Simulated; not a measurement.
# O2H2Na2, PBE: a self-consistent calculation at fixed positions

Program: an electronic-structure code (development build), plane waves with its own PAW datasets. The cell is strained, with displaced atoms. It was generated, and needn't be a real material.

## Input

Lengths are in Å, energies in eV and positions fractional. Keys for the starting density, mixing and convergence are left out.

```yaml
crystal:
  lattice:
    - [3.407624, -0.012853, 0.043215]
    - [-0.013237, 3.555571, 0.028324]
    - [1.373228, 0.042102, 5.840828]
  atoms:
    - { symbol: O, position: [0.165865, 0.228442, 0.242898] }
    - { symbol: O, position: [0.842091, 0.742571, 0.778678] }
    - { symbol: H, position: [0.073311, 0.235741, 0.390035] }
    - { symbol: H, position: [0.926412, 0.742512, 0.604725] }
    - { symbol: Na, position: [0.311338, 0.275222, 0.818733] }
    - { symbol: Na, position: [0.679772, 0.754329, 0.178142] }
kpoints:
  mp_grid: { grid: [5, 5, 3], shift: [0.5, 0.0, 0.5] }
magnetization:
  spin_polarized: false
scf:
  occupations: { method: fermi_dirac }
  lower_state_search: "off"
hamiltonian:
  pseudopotentials: { kind: paw }
  xc: pbe
basis:
  ecutwfc: 420
```

## Result

- Free energy: -4141.9682 eV per cell, -690.3280 eV per atom (its zero depends on the PAW datasets)
- Energy extrapolated to zero smearing: -4141.9682 eV per cell
- Valence electrons: 32
- k-points at the start of the run: 38
- Spin: not polarised

Electrons near each atom are the smooth valence density's integral over a sphere (radii in Å: O 0.95, H 0.66, Na 1.40). The spheres may overlap, only waves up to 11 Å⁻¹ are summed, and the values aren't ionic charges.

| Atom | Electrons |
|---|---|
| O 1 | 5.91 |
| O 2 | 5.76 |
| H 3 | 1.39 |
| H 4 | 0.96 |
| Na 5 | 8.32 |
| Na 6 | 8.33 |

Long-wave Fourier components of the smooth valence density, as its integral over the cell times exp(-iG·r), in electrons:

| h k l | d, Å | Re | Im |
|---|---|---|---|
| 0 0 1 | 5.822 | 7.00 | -0.06 |
| 0 1 0 | 3.555 | -0.45 | 0.10 |
| 1 0 0 | 3.307 | 0.58 | -0.32 |
| 1 0 1 | 3.230 | 0.39 | 1.01 |
| 0 1 1 | 3.056 | 1.80 | -1.26 |
| 0 1 -1 | 3.013 | -2.63 | 2.77 |
| 0 0 2 | 2.911 | -17.1 | 1.05 |
| 1 0 -1 | 2.617 | -5.46 | 0.13 |
| 1 0 2 | 2.506 | 6.92 | 1.49 |
| 1 -1 0 | 2.435 | 18.3 | 0.60 |
| 1 1 0 | 2.408 | -17.2 | 0.22 |
| 1 -1 1 | 2.393 | 12.9 | 0.26 |
| 1 1 1 | 2.388 | -14.6 | 0.55 |
| 0 1 2 | 2.271 | 8.36 | -0.50 |

This state isn't known to be the ground state.
